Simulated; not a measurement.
# BiKF6Rb2, PBE with spin-orbit coupling: a self-consistent calculation at fixed positions

Program: an electronic-structure code (development build), plane waves with its own PAW datasets. The cell is a known structure type with other elements put in, then strained and with its atoms displaced. It was generated, and needn't be a real material.

## Input

Lengths are in Å, energies in eV and positions fractional. Keys for the starting density, mixing and convergence are left out.

```yaml
crystal:
  lattice:
    - [0.069881, 4.772253, 4.781179]
    - [4.78443, -0.043799, 4.89486]
    - [4.664536, 4.76604, 0.076095]
  atoms:
    - { symbol: Bi, position: [0.99996, 0.978812, 0.96261] }
    - { symbol: K, position: [0.500726, 0.512134, 0.487766] }
    - { symbol: F, position: [0.807256, 0.187955, 0.224205] }
    - { symbol: F, position: [0.287727, 0.710769, 0.198178] }
    - { symbol: F, position: [0.19931, 0.774864, 0.786437] }
    - { symbol: F, position: [0.748742, 0.188146, 0.856891] }
    - { symbol: F, position: [0.211109, 0.22074, 0.819225] }
    - { symbol: F, position: [0.75004, 0.778332, 0.209665] }
    - { symbol: Rb, position: [0.250748, 0.247847, 0.257261] }
    - { symbol: Rb, position: [0.740116, 0.730836, 0.750448] }
kpoints:
  mp_grid: { grid: [4, 3, 4], shift: [0.5, 0.0, 0.5] }
magnetization:
  noncollinear: true
  spin_orbit: true
scf:
  occupations: { method: fermi_dirac }
hamiltonian:
  pseudopotentials: { kind: paw_fr }
  xc: pbe
basis:
  ecutwfc: 420
```

## Result

- Free energy: -25366.5424 eV per cell, -2536.6542 eV per atom (its zero depends on the PAW datasets)
- Energy extrapolated to zero smearing: -25366.5424 eV per cell
- Valence electrons: 84
- k-points at the start of the run: 24
- Spin: spinor wavefunctions, with every site's spin moment under 0.01 μB

Electrons near each atom are the smooth valence density's integral over a sphere (radii in Å: Bi 1.40, K 1.40, F 0.96, Rb 1.40). The spheres may overlap, only waves up to 11 Å⁻¹ are summed, and the values aren't ionic charges.

| Atom | Electrons |
|---|---|
| Bi 1 | 13.83 |
| K 2 | 7.88 |
| F 3 | 6.69 |
| F 4 | 6.67 |
| F 5 | 6.89 |
| F 6 | 6.88 |
| F 7 | 6.68 |
| F 8 | 6.71 |
| Rb 9 | 7.43 |
| Rb 10 | 7.43 |

Long-wave Fourier components of the smooth valence density, as its integral over the cell times exp(-iG·r), in electrons:

| h k l | d, Å | Re | Im |
|---|---|---|---|
| 0 1 0 | 5.603 | 10.6 | 2.79 |
| 1 1 1 | 5.535 | 10.4 | 4.15 |
| 1 0 0 | 5.426 | 8.43 | 0.19 |
| 0 0 1 | 5.416 | 17.3 | 0.28 |
| 1 1 0 | 4.797 | 18.4 | 1.96 |
| 1 0 1 | 4.791 | 19.1 | 6.02 |
| 0 1 1 | 4.687 | 17.6 | 3.00 |
| 1 2 1 | 3.421 | 11.3 | 6.66 |
| 0 1 -1 | 3.403 | 16.6 | -4.66 |
| 2 1 1 | 3.377 | 11.6 | 3.57 |
| 1 -1 0 | 3.368 | 15.3 | 6.48 |
| 1 1 2 | 3.333 | 13.8 | 5.84 |
| 1 0 -1 | 3.287 | 12.4 | -3.75 |
| 1 2 0 | 2.928 | 3.25 | 4.23 |

This state isn't known to be the ground state.
